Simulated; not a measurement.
# AuLu, r2SCAN: a self-consistent calculation at fixed positions

Program: an electronic-structure code (development build), plane waves with its own PAW datasets. The cell is a known structure type with other elements put in, at an estimated volume. It was generated, and needn't be a real material.

## Input

Lengths are in Å, energies in eV and positions fractional. Keys for the starting density, mixing and convergence are left out.

```yaml
crystal:
  lattice:
    - [3.472054, 0.0, 0.0]
    - [0.0, 3.472054, 0.0]
    - [0.0, 0.0, 3.472054]
  atoms:
    - { symbol: Au, position: [0.0, 0.0, 0.0] }
    - { symbol: Lu, position: [0.5, 0.5, 0.5] }
kpoints:
  mp_grid: { grid: [5, 5, 5], shift: [0.5, 0.5, 0.5] }
magnetization:
  spin_polarized: false
scf:
  occupations: { method: fermi_dirac }
  lower_state_search: "off"
hamiltonian:
  pseudopotentials: { kind: paw }
  xc: r2scan
basis:
  ecutwfc: 500
```

## Result

- Free energy: -27908.9829 eV per cell, -13954.4915 eV per atom (its zero depends on the PAW datasets)
- Energy extrapolated to zero smearing: -27908.9572 eV per cell
- Valence electrons: 44
- k-points at the start of the run: 10
- Spin: not polarised

Electrons near each atom are the smooth valence density's integral over a sphere (radii in Å: Au 1.40, Lu 1.40). The spheres may overlap, only waves up to 11 Å⁻¹ are summed, and the values aren't ionic charges.

| Atom | Electrons |
|---|---|
| Au 1 | 17.99 |
| Lu 2 | 22.86 |

Long-wave Fourier components of the smooth valence density, as its integral over the cell times exp(-iG·r), in electrons:

| h k l | d, Å | Re | Im |
|---|---|---|---|
| 0 0 1 | 3.472 | -5.34 | 0.00 |
| 0 1 0 | 3.472 | -5.34 | 0.00 |
| 1 0 0 | 3.472 | -5.34 | 0.00 |
| 0 1 1 | 2.455 | 24.5 | 0.00 |
| 0 1 -1 | 2.455 | 24.5 | 0.00 |
| 1 0 1 | 2.455 | 24.5 | 0.00 |
| 1 0 -1 | 2.455 | 24.5 | 0.00 |
| 1 1 0 | 2.455 | 24.5 | 0.00 |
| 1 -1 0 | 2.455 | 24.5 | 0.00 |
| 1 1 1 | 2.005 | -5.69 | 0.00 |
| 1 1 -1 | 2.005 | -5.69 | 0.00 |
| 1 -1 1 | 2.005 | -5.69 | 0.00 |
| 1 -1 -1 | 2.005 | -5.69 | 0.00 |
| 0 0 2 | 1.736 | 16.0 | 0.00 |

This state isn't known to be the ground state.
